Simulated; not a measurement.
# Pd2SnLu, PBE: a self-consistent calculation at fixed positions

Program: an electronic-structure code (development build), plane waves with its own PAW datasets. The cell is a known structure type with other elements put in, then strained and with its atoms displaced. It was generated, and needn't be a real material.

## Input

Lengths are in Å, energies in eV and positions fractional. Keys for the starting density, mixing and convergence are left out.

```yaml
crystal:
  lattice:
    - [-0.024543, 3.355667, 3.459315]
    - [3.330566, 0.000824, 3.433948]
    - [3.336069, 3.335802, -0.004678]
  atoms:
    - { symbol: Pd, position: [0.256159, 0.251068, 0.226747] }
    - { symbol: Pd, position: [0.738747, 0.812473, 0.720401] }
    - { symbol: Sn, position: [0.483908, 0.480291, 0.547234] }
    - { symbol: Lu, position: [0.035625, 0.04635, 0.987657] }
kpoints:
  mp_grid: { grid: [5, 5, 5], shift: [0.0, 0.0, 0.5] }
magnetization:
  spin_polarized: false
scf:
  occupations: { method: fermi_dirac }
  lower_state_search: "off"
hamiltonian:
  pseudopotentials: { kind: paw }
  xc: pbe
basis:
  ecutwfc: 420
```

## Result

- Free energy: -34705.1730 eV per cell, -8676.2932 eV per atom (its zero depends on the PAW datasets)
- Energy extrapolated to zero smearing: -34705.1454 eV per cell
- Valence electrons: 75
- k-points at the start of the run: 63
- Spin: not polarised

Electrons near each atom are the smooth valence density's integral over a sphere (radii in Å: Pd 1.40, Sn 1.40, Lu 1.40). The spheres may overlap, only waves up to 11 Å⁻¹ are summed, and the values aren't ionic charges.

| Atom | Electrons |
|---|---|
| Pd 1 | 17.37 |
| Pd 2 | 17.35 |
| Sn 3 | 12.34 |
| Lu 4 | 22.98 |

Long-wave Fourier components of the smooth valence density, as its integral over the cell times exp(-iG·r), in electrons:

| h k l | d, Å | Re | Im |
|---|---|---|---|
| 1 0 0 | 3.928 | 7.72 | -5.39 |
| 0 0 1 | 3.898 | 9.51 | 4.30 |
| 1 1 1 | 3.890 | 4.56 | -7.53 |
| 0 1 0 | 3.890 | 14.1 | -7.88 |
| 1 1 0 | 3.449 | -0.16 | -2.43 |
| 0 1 1 | 3.345 | 1.68 | -4.58 |
| 1 0 1 | 3.345 | 1.97 | -9.01 |
| 1 0 -1 | 2.412 | 38.8 | -4.70 |
| 2 1 1 | 2.409 | 37.0 | -8.88 |
| 0 1 -1 | 2.394 | 36.8 | -9.26 |
| 1 2 1 | 2.391 | 34.8 | -13.3 |
| 1 -1 0 | 2.372 | 38.6 | 4.71 |
| 1 1 2 | 2.359 | 37.7 | -4.67 |
| 2 1 0 | 2.078 | 3.12 | -10.3 |

This state isn't known to be the ground state.
